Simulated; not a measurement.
# FeI3, r2SCAN: a self-consistent calculation at fixed positions

Program: an electronic-structure code (development build), plane waves with its own PAW datasets. The system is an isolated atom, molecule or cluster in a periodic box.

## Input

Lengths are in Å, energies in eV and positions fractional. Keys for the starting density, mixing and convergence are left out.

```yaml
crystal:
  lattice:
    - [10.607151, 0.0, 0.0]
    - [0.0, 10.834287, 0.0]
    - [0.0, 0.0, 11.852168]
  atoms:
    - { symbol: Fe, position: [0.50419637, 0.525439443, 0.545679203] }
    - { symbol: I, position: [0.501746868, 0.595285365, 0.311711237] }
    - { symbol: I, position: [0.348298399, 0.340996484, 0.617705728] }
    - { symbol: I, position: [0.651701601, 0.659003516, 0.688288763] }
kpoints:
  mp_grid: { grid: [1, 1, 1], shift: [0.0, 0.0, 0.0] }
magnetization:
  spin_polarized: false
scf:
  occupations: { method: fermi_dirac }
  lower_state_search: "off"
hamiltonian:
  pseudopotentials: { kind: paw }
  xc: r2scan
basis:
  ecutwfc: 500
```

## Result

- Free energy: -27065.8360 eV per cell, -6766.4590 eV per atom (its zero depends on the PAW datasets)
- Energy extrapolated to zero smearing: -27065.7064 eV per cell
- Valence electrons: 67
- k-points at the start of the run: 1
- Spin: not polarised

Electrons near each atom are the smooth valence density's integral over a sphere (radii in Å: Fe 1.40, I 1.40). The spheres may overlap, only waves up to 11 Å⁻¹ are summed, and the values aren't ionic charges.

| Atom | Electrons |
|---|---|
| Fe 1 | 14.83 |
| I 2 | 14.97 |
| I 3 | 14.99 |
| I 4 | 14.99 |

Long-wave Fourier components of the smooth valence density, as its integral over the cell times exp(-iG·r), in electrons:

| h k l | d, Å | Re | Im |
|---|---|---|---|
| 0 0 1 | 11.852 | -39.3 | 15.3 |
| 0 1 0 | 10.834 | -46.2 | 11.6 |
| 1 0 0 | 10.607 | -50.3 | 0.57 |
| 0 1 1 | 7.997 | 32.6 | -6.68 |
| 0 1 -1 | 7.997 | 24.3 | 4.83 |
| 1 0 1 | 7.904 | 27.1 | -0.11 |
| 1 0 -1 | 7.904 | 33.5 | 8.37 |
| 1 1 0 | 7.579 | 15.8 | -11.6 |
| 1 -1 0 | 7.579 | 58.5 | 10.6 |
| 1 1 1 | 6.385 | -15.7 | -15.3 |
| 1 1 -1 | 6.385 | -8.38 | 16.9 |
| 1 -1 1 | 6.385 | -28.2 | 11.6 |
| 1 -1 -1 | 6.385 | -42.0 | -21.1 |
| 0 0 2 | 5.926 | -7.54 | -22.2 |

This state isn't known to be the ground state.
